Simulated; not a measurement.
# Cu2Ba2Te6Y2, a composed functional: a self-consistent calculation at fixed positions

Program: an electronic-structure code (development build), plane waves with its own PAW datasets. The cell is a slab in vacuum. It was generated, and needn't be a real material.

## Input

Lengths are in Å, energies in eV and positions fractional. Keys for the starting density, mixing and convergence are left out.

```yaml
crystal:
  lattice:
    - [7.605601, 0.0, 0.0]
    - [-0.440329, -11.5503, 0.0]
    - [0.0, 0.0, 12.461716]
  atoms:
    - { symbol: Cu, position: [0.007611, 0.245603, 0.1287] }
    - { symbol: Cu, position: [0.879174, 0.735372, 0.111289] }
    - { symbol: Ba, position: [0.508929, 0.271992, 0.036011] }
    - { symbol: Ba, position: [0.431742, 0.739916, 0.200607] }
    - { symbol: Te, position: [0.195859, 0.070204, 0.172804] }
    - { symbol: Te, position: [0.686625, 0.560516, 0.063549] }
    - { symbol: Te, position: [0.702431, 0.948665, 0.074486] }
    - { symbol: Te, position: [0.200592, 0.459856, 0.166585] }
    - { symbol: "Y", position: [0.85618, 0.01691, 0.286603] }
    - { symbol: "Y", position: [0.848786, 0.522769, 0.288625] }
    - { symbol: Te, position: [0.752298, 0.265953, 0.263461] }
    - { symbol: Te, position: [0.999678, 0.753841, 0.309025] }
kpoints:
  mp_grid: { grid: [3, 2, 1], shift: [0.0, 0.5, 0.0] }
magnetization:
  spin_polarized: false
scf:
  occupations: { method: fermi_dirac, width: 0.0163 }
  lower_state_search: "off"
hamiltonian:
  pseudopotentials: { kind: paw }
  xc: { exchange: { b88: 0.89, rpw86: 0.11 }, correlation: pbe }
basis:
  ecutwfc: 420
```

## Result

- Free energy: -74991.6958 eV per cell, -6249.3080 eV per atom (its zero depends on the PAW datasets)
- Energy extrapolated to zero smearing: -74991.6958 eV per cell
- Valence electrons: 176
- k-points at the start of the run: 3
- Spin: not polarised

Electrons near each atom are the smooth valence density's integral over a sphere (radii in Å: Cu 1.40, Ba 1.40, Te 1.40, Y 1.40). The spheres may overlap, only waves up to 11 Å⁻¹ are summed, and the values aren't ionic charges.

| Atom | Electrons |
|---|---|
| Cu 1 | 18.31 |
| Cu 2 | 18.32 |
| Ba 3 | 7.29 |
| Ba 4 | 7.33 |
| Te 5 | 14.14 |
| Te 6 | 14.18 |
| Te 7 | 14.11 |
| Te 8 | 14.07 |
| Y 9 | 8.78 |
| Y 10 | 8.79 |
| Te 11 | 14.23 |
| Te 12 | 14.21 |

Long-wave Fourier components of the smooth valence density, as its integral over the cell times exp(-iG·r), in electrons:

| h k l | d, Å | Re | Im |
|---|---|---|---|
| 0 0 1 | 12.462 | 70.5 | -127 |
| 0 1 0 | 11.550 | -4.79 | 0.69 |
| 0 1 1 | 8.471 | -4.07 | -1.54 |
| 0 1 -1 | 8.471 | -2.22 | -5.86 |
| 1 0 0 | 7.600 | 41.7 | 37.9 |
| 1 0 1 | 6.489 | 20.7 | -25.5 |
| 1 0 -1 | 6.489 | -19.0 | 55.8 |
| 1 -1 0 | 6.463 | 16.8 | -4.25 |
| 1 1 0 | 6.241 | -11.5 | 2.42 |
| 0 0 2 | 6.231 | -34.0 | -68.3 |
| 0 2 0 | 5.775 | -17.3 | -9.14 |
| 1 -1 1 | 5.737 | 22.9 | 3.00 |
| 1 -1 -1 | 5.737 | 23.6 | 12.7 |
| 1 1 1 | 5.580 | -20.8 | -4.15 |

This state isn't known to be the ground state.
